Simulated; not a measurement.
# AsLi3, PBE: a self-consistent calculation at fixed positions

Program: an electronic-structure code (development build), plane waves with its own PAW datasets. The cell is a known structure type with other elements put in, at an estimated volume. It was generated, and needn't be a real material.

## Input

Lengths are in Å, energies in eV and positions fractional. Keys for the starting density, mixing and convergence are left out.

```yaml
crystal:
  lattice:
    - [2.027644, 3.511977, 0.0]
    - [-2.027644, 3.511977, 0.0]
    - [0.0, 0.0, 4.292919]
  atoms:
    - { symbol: As, position: [0.0, 0.0, 0.0] }
    - { symbol: Li, position: [0.0, 0.0, 0.5] }
    - { symbol: Li, position: [0.33333, 0.33334, 0.0] }
    - { symbol: Li, position: [0.66667, 0.66666, 0.0] }
kpoints:
  mp_grid: { grid: [5, 5, 4], shift: [0.0, 0.0, 0.0] }
magnetization:
  spin_polarized: false
scf:
  occupations: { method: fermi_dirac }
  lower_state_search: "off"
hamiltonian:
  pseudopotentials: { kind: paw }
  xc: pbe
basis:
  ecutwfc: 420
```

## Result

- Free energy: -5471.6021 eV per cell, -1367.9005 eV per atom (its zero depends on the PAW datasets)
- Energy extrapolated to zero smearing: -5471.6009 eV per cell
- Valence electrons: 24
- k-points at the start of the run: 15
- Spin: not polarised

Electrons near each atom are the smooth valence density's integral over a sphere (radii in Å: As 1.40, Li 1.40). The spheres may overlap, only waves up to 11 Å⁻¹ are summed, and the values aren't ionic charges.

| Atom | Electrons |
|---|---|
| As 1 | 14.52 |
| Li 2 | 3.28 |
| Li 3 | 3.30 |
| Li 4 | 3.30 |

Long-wave Fourier components of the smooth valence density, as its integral over the cell times exp(-iG·r), in electrons:

| h k l | d, Å | Re | Im |
|---|---|---|---|
| 0 0 1 | 4.293 | 14.7 | 0.00 |
| 1 1 0 | 3.512 | 11.3 | 0.00 |
| 0 1 0 | 3.512 | 11.3 | 0.00 |
| 1 0 0 | 3.512 | 11.3 | 0.00 |
| 0 1 1 | 2.718 | 5.89 | 0.00 |
| 0 1 -1 | 2.718 | 5.89 | 0.00 |
| 1 0 1 | 2.718 | 5.89 | 0.00 |
| 1 0 -1 | 2.718 | 5.89 | 0.00 |
| 1 1 1 | 2.718 | 5.89 | 0.00 |
| 1 1 -1 | 2.718 | 5.89 | 0.00 |
| 0 0 2 | 2.147 | 12.3 | 0.00 |
| 1 2 0 | 2.028 | 11.6 | 0.00 |
| 2 1 0 | 2.028 | 11.6 | 0.00 |
| 1 -1 0 | 2.028 | 11.6 | 0.00 |

This state isn't known to be the ground state.
